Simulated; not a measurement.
# Re2O4, PBE +U with spin-orbit coupling: a self-consistent calculation at fixed positions

Program: an electronic-structure code (development build), plane waves with its own PAW datasets. The cell is a known structure type with other elements put in, at an estimated volume. It was generated, and needn't be a real material.

## Input

Lengths are in Å, energies in eV and positions fractional. Keys for the starting density, mixing and convergence are left out.

```yaml
crystal:
  lattice:
    - [4.7058582, 0.0, 0.0]
    - [0.0, 4.7058582, 0.0]
    - [0.0, 0.0, 3.09340378]
  atoms:
    - { symbol: Re, position: [0.0, 0.0, 0.0] }
    - { symbol: Re, position: [0.5, 0.5, 0.5] }
    - { symbol: O, position: [0.304, 0.304, 0.0] }
    - { symbol: O, position: [0.696, 0.696, 0.0] }
    - { symbol: O, position: [0.804, 0.196, 0.5] }
    - { symbol: O, position: [0.196, 0.804, 0.5] }
kpoints:
  mp_grid: { grid: [4, 4, 6], shift: [0.5, 0.5, 0.0] }
magnetization:
  noncollinear: true
  spin_orbit: true
scf:
  occupations: { method: fermi_dirac }
hamiltonian:
  pseudopotentials: { kind: paw_fr }
  xc: pbe
  hubbard:
    projectors: all-electron-ortho-atomic
    sites: [{ species: Re, l: d, u_eff: 1.04 }]
basis:
  ecutwfc: 420
```

## Result

- Free energy: -24054.7630 eV per cell, -4009.1272 eV per atom (its zero depends on the PAW datasets)
- Energy extrapolated to zero smearing: -24054.6773 eV per cell
- Valence electrons: 54
- k-points at the start of the run: 12
- Spin: spinor wavefunctions, with every site's spin moment under 0.01 μB

Electrons near each atom are the smooth valence density's integral over a sphere (radii in Å: Re 1.40, O 0.95). The spheres may overlap, only waves up to 11 Å⁻¹ are summed, and the values aren't ionic charges.

| Atom | Electrons |
|---|---|
| Re 1 | 14.03 |
| Re 2 | 14.03 |
| O 3 | 5.77 |
| O 4 | 5.77 |
| O 5 | 5.77 |
| O 6 | 5.77 |

Eigenvalues of the Hubbard occupation matrices (spin and orbital together):

- Re 1 5d: 0.35 0.35 0.35 0.35 0.40 0.40 0.71 0.71 0.76 0.76
- Re 2 5d: 0.35 0.35 0.35 0.35 0.40 0.40 0.71 0.71 0.76 0.76

Long-wave Fourier components of the smooth valence density, as its integral over the cell times exp(-iG·r), in electrons:

| h k l | d, Å | Re | Im |
|---|---|---|---|
| 1 1 0 | 3.328 | 19.9 | 0.00 |
| 1 -1 0 | 3.328 | 19.9 | 0.00 |
| 0 1 1 | 2.585 | 8.43 | 0.00 |
| 0 1 -1 | 2.585 | 8.43 | 0.00 |
| 1 0 1 | 2.585 | 8.43 | 0.00 |
| 1 0 -1 | 2.585 | 8.43 | 0.00 |
| 0 2 0 | 2.353 | 0.75 | 0.00 |
| 2 0 0 | 2.353 | 0.75 | 0.00 |
| 1 1 1 | 2.266 | -12.4 | 0.00 |
| 1 1 -1 | 2.266 | -12.4 | 0.00 |
| 1 -1 1 | 2.266 | 12.4 | 0.00 |
| 1 -1 -1 | 2.266 | 12.4 | 0.00 |
| 1 2 0 | 2.104 | 7.65 | 0.00 |
| 1 -2 0 | 2.104 | -7.65 | 0.00 |

A later search on this cell and these settings reached a state 76 meV per atom lower, so the state above isn't the ground state.
